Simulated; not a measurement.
# Pr2Te2, PBE: a self-consistent calculation at fixed positions

Program: an electronic-structure code (development build), plane waves with its own PAW datasets. The cell is strained, with displaced atoms. It was generated, and needn't be a real material.

## Input

Lengths are in Å, energies in eV and positions fractional. Keys for the starting density, mixing and convergence are left out.

```yaml
crystal:
  lattice:
    - [-3.230117, 6.567527, 3.229243]
    - [3.147148, 0.012724, 3.120825]
    - [3.170425, 3.259194, -0.010553]
  atoms:
    - { symbol: Pr, position: [0.994914, 0.970519, 0.99319], spin: 2.0 }
    - { symbol: Pr, position: [0.500704, 0.519252, 0.006791], spin: 2.0 }
    - { symbol: Te, position: [0.248486, 0.735036, 0.502224] }
    - { symbol: Te, position: [0.728376, 0.257411, 0.486661] }
kpoints:
  mp_grid: { grid: [3, 5, 5], shift: [0.0, 0.0, 0.0] }
magnetization:
  spin_polarized: true
scf:
  occupations: { method: fermi_dirac }
hamiltonian:
  pseudopotentials: { kind: paw }
  xc: pbe
basis:
  ecutwfc: 420
```

## Result

- Free energy: -27835.1705 eV per cell, -6958.7926 eV per atom (its zero depends on the PAW datasets)
- Energy extrapolated to zero smearing: -27835.0155 eV per cell
- Valence electrons: 58
- k-points at the start of the run: 38
- Spin: collinear
- Total spin moment of the cell: about 5.2 μB

Electrons near each atom are the smooth valence density's integral over a sphere (radii in Å: Pr 1.40, Te 1.40). The spheres may overlap, only waves up to 11 Å⁻¹ are summed, and the values aren't ionic charges. The spin moments are the program's own, from other spheres that don't overlap.

| Atom | Electrons | Spin moment, μB |
|---|---|---|
| Pr 1 | 10.45 | 2.40 |
| Pr 2 | 10.49 | 2.34 |
| Te 3 | 14.26 | -0.03 |
| Te 4 | 14.28 | -0.03 |

Long-wave Fourier components of the smooth valence density, as its integral over the cell times exp(-iG·r), in electrons:

| h k l | d, Å | Re | Im |
|---|---|---|---|
| 1 0 0 | 7.487 | -1.85 | 0.27 |
| 1 0 1 | 3.905 | 2.54 | 1.22 |
| 0 1 1 | 3.818 | 0.38 | 2.97 |
| 0 1 0 | 3.784 | -1.67 | 2.25 |
| 2 0 0 | 3.743 | -7.26 | -2.82 |
| 0 0 1 | 3.696 | -7.63 | -0.78 |
| 1 1 1 | 3.678 | -7.80 | -2.26 |
| 1 -1 0 | 3.659 | -7.57 | -1.34 |
| 2 0 1 | 3.268 | 32.2 | 3.91 |
| 1 -1 -1 | 3.179 | 31.7 | 0.06 |
| 1 1 0 | 3.152 | 31.4 | 2.43 |
| 2 1 1 | 2.950 | 1.75 | 2.97 |
| 2 -1 0 | 2.945 | 3.60 | -0.87 |
| 1 0 -1 | 2.930 | 0.26 | -0.27 |

This state isn't known to be the ground state. An open f shell has many self-consistent states, and a run often ends in a higher one.
